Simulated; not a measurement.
# S12P4Hg4, PBE: a self-consistent calculation at fixed positions

Program: an electronic-structure code (development build), plane waves with its own PAW datasets. The cell is a slab in vacuum. It was generated, and needn't be a real material.

## Input

Lengths are in Å, energies in eV and positions fractional. Keys for the starting density, mixing and convergence are left out.

```yaml
crystal:
  lattice:
    - [6.40005, 0.0, 0.0]
    - [0.505195, -7.077477, 0.0]
    - [0.0, 0.0, 23.380859]
  atoms:
    - { symbol: S, position: [0.299021, 0.827436, 0.016607] }
    - { symbol: S, position: [0.79564, 0.112947, 0.242158] }
    - { symbol: S, position: [0.195786, 0.454196, 0.212692] }
    - { symbol: S, position: [0.713689, 0.750188, 0.43803] }
    - { symbol: S, position: [0.093609, 0.345729, 0.065343] }
    - { symbol: S, position: [0.604915, 0.634507, 0.296651] }
    - { symbol: S, position: [0.374263, 0.944584, 0.163329] }
    - { symbol: S, position: [0.898326, 0.238075, 0.391574] }
    - { symbol: S, position: [0.890645, 0.858931, 0.116998] }
    - { symbol: S, position: [0.390293, 0.158059, 0.345259] }
    - { symbol: S, position: [0.621106, 0.420626, 0.116116] }
    - { symbol: S, position: [0.115847, 0.715882, 0.341936] }
    - { symbol: P, position: [0.204654, 0.797112, 0.104378] }
    - { symbol: P, position: [0.717718, 0.091045, 0.329995] }
    - { symbol: P, position: [0.302664, 0.492239, 0.124044] }
    - { symbol: P, position: [0.793804, 0.78914, 0.349935] }
    - { symbol: Hg, position: [0.821254, 0.585459, 0.199662] }
    - { symbol: Hg, position: [0.320643, 0.884362, 0.424486] }
    - { symbol: Hg, position: [0.691279, 0.710164, 0.024959] }
    - { symbol: Hg, position: [0.189813, 0.977836, 0.253639] }
kpoints:
  mp_grid: { grid: [3, 3, 1], shift: [0.0, 0.5, 0.0] }
magnetization:
  spin_polarized: false
scf:
  occupations: { method: fermi_dirac }
  lower_state_search: "off"
hamiltonian:
  pseudopotentials: { kind: paw }
  xc: pbe
basis:
  ecutwfc: 420
```

## Result

- Free energy: -69101.1918 eV per cell, -3455.0596 eV per atom (its zero depends on the PAW datasets)
- Energy extrapolated to zero smearing: -69101.1184 eV per cell
- Valence electrons: 172
- k-points at the start of the run: 5
- Spin: not polarised

Electrons near each atom are the smooth valence density's integral over a sphere (radii in Å: S 1.32, P 1.39, Hg 1.40). The spheres may overlap, only waves up to 11 Å⁻¹ are summed, and the values aren't ionic charges.

| Atom | Electrons |
|---|---|
| S 1 | 5.22 |
| S 2 | 5.28 |
| S 3 | 5.24 |
| S 4 | 5.22 |
| S 5 | 5.12 |
| S 6 | 5.29 |
| S 7 | 5.39 |
| S 8 | 5.17 |
| S 9 | 5.34 |
| S 10 | 5.23 |
| S 11 | 5.31 |
| S 12 | 5.29 |
| P 13 | 5.19 |
| P 14 | 5.05 |
| P 15 | 4.95 |
| P 16 | 5.16 |
| Hg 17 | 18.48 |
| Hg 18 | 18.40 |
| Hg 19 | 18.39 |
| Hg 20 | 18.48 |

Long-wave Fourier components of the smooth valence density, as its integral over the cell times exp(-iG·r), in electrons:

| h k l | d, Å | Re | Im |
|---|---|---|---|
| 0 0 1 | 23.381 | 16.3 | -115 |
| 0 0 2 | 11.690 | -14.5 | -3.19 |
| 0 0 3 | 7.794 | 9.65 | -20.1 |
| 0 1 0 | 7.077 | 13.5 | 49.7 |
| 0 1 1 | 6.774 | -3.33 | 0.94 |
| 0 1 -1 | 6.774 | -47.9 | 20.9 |
| 1 0 0 | 6.384 | 1.67 | 0.22 |
| 1 0 1 | 6.158 | -0.48 | 7.65 |
| 1 0 -1 | 6.158 | 5.95 | 26.1 |
| 0 1 2 | 6.054 | -1.47 | 46.5 |
| 0 1 -2 | 6.054 | -3.97 | -10.2 |
| 0 0 4 | 5.845 | 9.75 | 9.28 |
| 1 0 2 | 5.603 | -7.78 | -2.59 |
| 1 0 -2 | 5.603 | -30.2 | 12.7 |

This state isn't known to be the ground state.
